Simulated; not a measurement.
# Li4O12N4, PBE: a self-consistent calculation at fixed positions

Program: an electronic-structure code (development build), plane waves with its own PAW datasets. The cell is a crystal's, with a point defect. It was generated, and needn't be a real material. It carries a charge of +1 e.

## Input

Lengths are in Å, energies in eV and positions fractional. Keys for the starting density, mixing and convergence are left out.

```yaml
crystal:
  lattice:
    - [-3.949552, -4.327181, 0.01333]
    - [-0.01584, 2.619931, -4.052645]
    - [3.983211, -6.107852, -4.027523]
  atoms:
    - { symbol: Li, position: [0.97965, 0.996031, 0.99275] }
    - { symbol: Li, position: [0.981988, 0.470275, 0.527535] }
    - { symbol: Li, position: [0.537763, 0.771853, 0.743727] }
    - { symbol: Li, position: [0.485213, 0.251779, 0.272016] }
    - { symbol: O, position: [0.245951, 0.64405, 0.127396] }
    - { symbol: "N", position: [0.242566, 0.106666, 0.621165] }
    - { symbol: "N", position: [0.737979, 0.879187, 0.369497] }
    - { symbol: "N", position: [0.741597, 0.365188, 0.866779] }
    - { symbol: O, position: [0.2516, 0.880494, 0.843142] }
    - { symbol: O, position: [0.266768, 0.384672, 0.351434] }
    - { symbol: O, position: [0.228546, 0.122, 0.129402] }
    - { symbol: O, position: [0.271177, 0.59453, 0.617921] }
    - { symbol: O, position: [0.230185, 0.404234, 0.930426] }
    - { symbol: "N", position: [0.272472, 0.874627, 0.373201] }
    - { symbol: O, position: [0.707891, 0.604745, 0.629414] }
    - { symbol: O, position: [0.753993, 0.127922, 0.107725] }
    - { symbol: O, position: [0.766333, 0.40201, 0.376144] }
    - { symbol: O, position: [0.717026, 0.83956, 0.86657] }
    - { symbol: O, position: [0.752241, 0.139184, 0.634299] }
    - { symbol: O, position: [0.730919, 0.627501, 0.126919] }
kpoints:
  mp_grid: { grid: [4, 4, 3], shift: [0.5, 0.0, 0.0] }
magnetization:
  spin_polarized: false
scf:
  occupations: { method: fermi_dirac }
  lower_state_search: "off"
hamiltonian:
  pseudopotentials: { kind: paw }
  xc: pbe
total_charge: 1
basis:
  ecutwfc: 420
```

## Result

- Free energy: -9100.1583 eV per cell, -455.0079 eV per atom (its zero depends on the PAW datasets)
- Energy extrapolated to zero smearing: -9099.7342 eV per cell
- Valence electrons: 103
- k-points at the start of the run: 24
- Spin: not polarised

Electrons near each atom are the smooth valence density's integral over a sphere (radii in Å: Li 1.40, O 0.95, N 1.02). The spheres may overlap, only waves up to 11 Å⁻¹ are summed, and the values aren't ionic charges.

| Atom | Electrons |
|---|---|
| Li 1 | 4.47 |
| Li 2 | 4.59 |
| Li 3 | 6.10 |
| Li 4 | 4.95 |
| O 5 | 5.02 |
| N 6 | 3.91 |
| N 7 | 3.87 |
| N 8 | 3.88 |
| O 9 | 5.15 |
| O 10 | 5.19 |
| O 11 | 5.13 |
| O 12 | 5.17 |
| O 13 | 5.12 |
| N 14 | 4.06 |
| O 15 | 5.20 |
| O 16 | 5.16 |
| O 17 | 5.17 |
| O 18 | 5.24 |
| O 19 | 5.24 |
| O 20 | 5.14 |

Long-wave Fourier components of the smooth valence density, as the integral over the cell of the density times exp(-iG·r), in electrons:

| h k l | d, Å | Re | Im |
|---|---|---|---|
| 0 0 1 | 8.085 | 1.98 | -0.26 |
| 1 0 0 | 5.210 | -3.11 | 0.85 |
| 1 0 1 | 4.956 | -1.19 | -2.61 |
| 0 1 0 | 4.397 | -3.76 | 0.85 |
| 1 -1 0 | 4.360 | 0.76 | 4.62 |
| 0 1 1 | 4.045 | -0.66 | 3.61 |
| 0 0 2 | 4.042 | -1.20 | -4.14 |
| 1 -1 1 | 4.005 | 0.61 | 0.28 |
| 1 0 -1 | 3.966 | 5.17 | -0.60 |
| 0 1 -1 | 3.703 | 12.9 | -0.64 |
| 1 -1 -1 | 3.690 | 9.83 | 4.26 |
| 1 0 2 | 3.647 | 9.78 | -1.75 |
| 0 1 2 | 3.145 | -3.19 | -2.50 |
| 1 -1 2 | 3.120 | 2.09 | 3.09 |

This state isn't known to be the ground state.
